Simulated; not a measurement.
# Y6Ge6Br4, r2SCAN: a self-consistent calculation at fixed positions

Program: an electronic-structure code (development build), plane waves with its own PAW datasets. The cell is a known structure type with other elements put in, at an estimated volume. It was generated, and needn't be a real material.

## Input

Lengths are in Å, energies in eV and positions fractional. Keys for the starting density, mixing and convergence are left out.

```yaml
crystal:
  lattice:
    - [0.0, 4.273666, 0.0]
    - [9.197722, -2.136833, 0.0]
    - [1.498119, 0.0, -10.659666]
  atoms:
    - { symbol: "Y", position: [0.67767, 0.35534, 0.85319] }
    - { symbol: "Y", position: [0.32233, 0.64466, 0.14681] }
    - { symbol: Ge, position: [0.09302, 0.18604, 0.71962] }
    - { symbol: Ge, position: [0.90698, 0.81396, 0.28038] }
    - { symbol: "Y", position: [0.46924, 0.93848, 0.83066] }
    - { symbol: "Y", position: [0.53076, 0.06152, 0.16934] }
    - { symbol: "Y", position: [0.38766, 0.77532, 0.48887] }
    - { symbol: "Y", position: [0.61234, 0.22468, 0.51113] }
    - { symbol: Ge, position: [0.97675, 0.9535, 0.6162] }
    - { symbol: Ge, position: [0.02325, 0.0465, 0.3838] }
    - { symbol: Br, position: [0.29964, 0.59928, 0.86967] }
    - { symbol: Br, position: [0.70036, 0.40072, 0.13033] }
    - { symbol: Ge, position: [0.0678, 0.1356, 0.95592] }
    - { symbol: Ge, position: [0.9322, 0.8644, 0.04408] }
    - { symbol: Br, position: [0.77526, 0.55052, 0.60869] }
    - { symbol: Br, position: [0.22474, 0.44948, 0.39131] }
kpoints:
  mp_grid: { grid: [4, 2, 2], shift: [0.0, 0.0, 0.5] }
magnetization:
  spin_polarized: false
scf:
  occupations: { method: fermi_dirac, width: 0.0306 }
  lower_state_search: "off"
hamiltonian:
  pseudopotentials: { kind: paw }
  xc: r2scan
basis:
  ecutwfc: 500
```

## Result

- Free energy: -60166.7661 eV per cell, -3760.4229 eV per atom (its zero depends on the PAW datasets)
- Energy extrapolated to zero smearing: -60166.7560 eV per cell
- Valence electrons: 178
- k-points at the start of the run: 8
- Spin: not polarised

Electrons near each atom are the smooth valence density's integral over a sphere (radii in Å: Y 1.40, Ge 1.40, Br 1.40). The spheres may overlap, only waves up to 11 Å⁻¹ are summed, and the values aren't ionic charges.

| Atom | Electrons |
|---|---|
| Y 1 | 8.73 |
| Y 2 | 8.73 |
| Ge 3 | 13.09 |
| Ge 4 | 13.09 |
| Y 5 | 8.77 |
| Y 6 | 8.77 |
| Y 7 | 8.71 |
| Y 8 | 8.71 |
| Ge 9 | 13.04 |
| Ge 10 | 13.04 |
| Br 11 | 6.14 |
| Br 12 | 6.14 |
| Ge 13 | 13.11 |
| Ge 14 | 13.11 |
| Br 15 | 6.14 |
| Br 16 | 6.14 |

Long-wave Fourier components of the smooth valence density, as its integral over the cell times exp(-iG·r), in electrons:

| h k l | d, Å | Re | Im |
|---|---|---|---|
| 0 0 1 | 10.660 | 1.39 | 0.00 |
| 0 1 0 | 9.108 | 40.6 | 0.00 |
| 0 1 1 | 7.456 | 20.1 | 0.00 |
| 0 1 -1 | 6.493 | -26.1 | 0.00 |
| 0 0 2 | 5.330 | 5.32 | 0.00 |
| 0 1 2 | 4.907 | 13.4 | 0.00 |
| 0 2 0 | 4.554 | 3.61 | 0.00 |
| 0 2 1 | 4.416 | 2.67 | 0.00 |
| 0 1 -2 | 4.344 | -6.37 | 0.00 |
| 1 0 0 | 4.161 | 29.9 | 0.00 |
| 1 -1 0 | 4.161 | 29.9 | 0.00 |
| 0 2 -1 | 3.992 | -6.13 | 0.00 |
| 1 0 1 | 3.918 | 1.92 | 0.00 |
| 1 -1 -1 | 3.918 | 1.92 | 0.00 |

This state isn't known to be the ground state.
